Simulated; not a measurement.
# CdRb2Se2O6, PBE: a self-consistent calculation at fixed positions

Program: an electronic-structure code (development build), plane waves with its own PAW datasets. The cell is strained, with displaced atoms. It was generated, and needn't be a real material.

## Input

Lengths are in Å, energies in eV and positions fractional. Keys for the starting density, mixing and convergence are left out.

```yaml
crystal:
  lattice:
    - [5.7616, 0.17523, -0.046659]
    - [-2.729046, 4.884772, -0.00932]
    - [-2.883413, 1.526864, 6.51348]
  atoms:
    - { symbol: Cd, position: [0.004536, 0.979469, 0.01165] }
    - { symbol: Rb, position: [0.790851, 0.174275, 0.416119] }
    - { symbol: Rb, position: [0.192718, 0.782688, 0.581155] }
    - { symbol: Se, position: [0.631445, 0.376009, 0.888523] }
    - { symbol: Se, position: [0.345609, 0.606962, 0.10177] }
    - { symbol: O, position: [0.737662, 0.256508, 0.769219] }
    - { symbol: O, position: [0.754415, 0.724826, 0.75957] }
    - { symbol: O, position: [0.270933, 0.244644, 0.770166] }
    - { symbol: O, position: [0.257728, 0.747777, 0.21933] }
    - { symbol: O, position: [0.705162, 0.736482, 0.229444] }
    - { symbol: O, position: [0.247703, 0.258713, 0.230939] }
kpoints:
  mp_grid: { grid: [4, 4, 3], shift: [0.0, 0.0, 0.0] }
magnetization:
  spin_polarized: false
scf:
  occupations: { method: fermi_dirac }
  lower_state_search: "off"
hamiltonian:
  pseudopotentials: { kind: paw }
  xc: pbe
basis:
  ecutwfc: 420
```

## Result

- Free energy: -29130.3559 eV per cell, -2648.2142 eV per atom (its zero depends on the PAW datasets)
- Energy extrapolated to zero smearing: -29130.3559 eV per cell
- Valence electrons: 106
- k-points at the start of the run: 26
- Spin: not polarised

Electrons near each atom are the smooth valence density's integral over a sphere (radii in Å: Cd 1.40, Rb 1.40, Se 1.40, O 0.95). The spheres may overlap, only waves up to 11 Å⁻¹ are summed, and the values aren't ionic charges.

| Atom | Electrons |
|---|---|
| Cd 1 | 18.72 |
| Rb 2 | 7.47 |
| Rb 3 | 7.47 |
| Se 4 | 16.48 |
| Se 5 | 16.46 |
| O 6 | 5.74 |
| O 7 | 5.68 |
| O 8 | 5.63 |
| O 9 | 5.78 |
| O 10 | 5.63 |
| O 11 | 5.70 |

Long-wave Fourier components of the smooth valence density, as its integral over the cell times exp(-iG·r), in electrons:

| h k l | d, Å | Re | Im |
|---|---|---|---|
| 0 0 1 | 6.500 | 31.9 | -0.61 |
| 1 0 0 | 4.923 | 1.51 | -1.59 |
| 0 1 0 | 4.826 | -0.66 | 1.58 |
| 1 -1 -1 | 4.716 | 0.52 | -1.59 |
| 1 0 -1 | 4.568 | 17.7 | -1.08 |
| 0 1 1 | 4.402 | 13.1 | -0.78 |
| 1 -1 0 | 4.331 | 15.5 | -2.52 |
| 0 1 -1 | 3.500 | -16.6 | 2.77 |
| 1 0 1 | 3.494 | -15.7 | -3.65 |
| 1 -1 -2 | 3.451 | -17.1 | 1.29 |
| 0 0 2 | 3.250 | -3.39 | -2.87 |
| 1 0 -2 | 3.132 | 39.9 | 1.72 |
| 0 1 2 | 3.049 | 36.6 | 2.41 |
| 1 -1 1 | 3.029 | 37.8 | -3.19 |

This state isn't known to be the ground state.
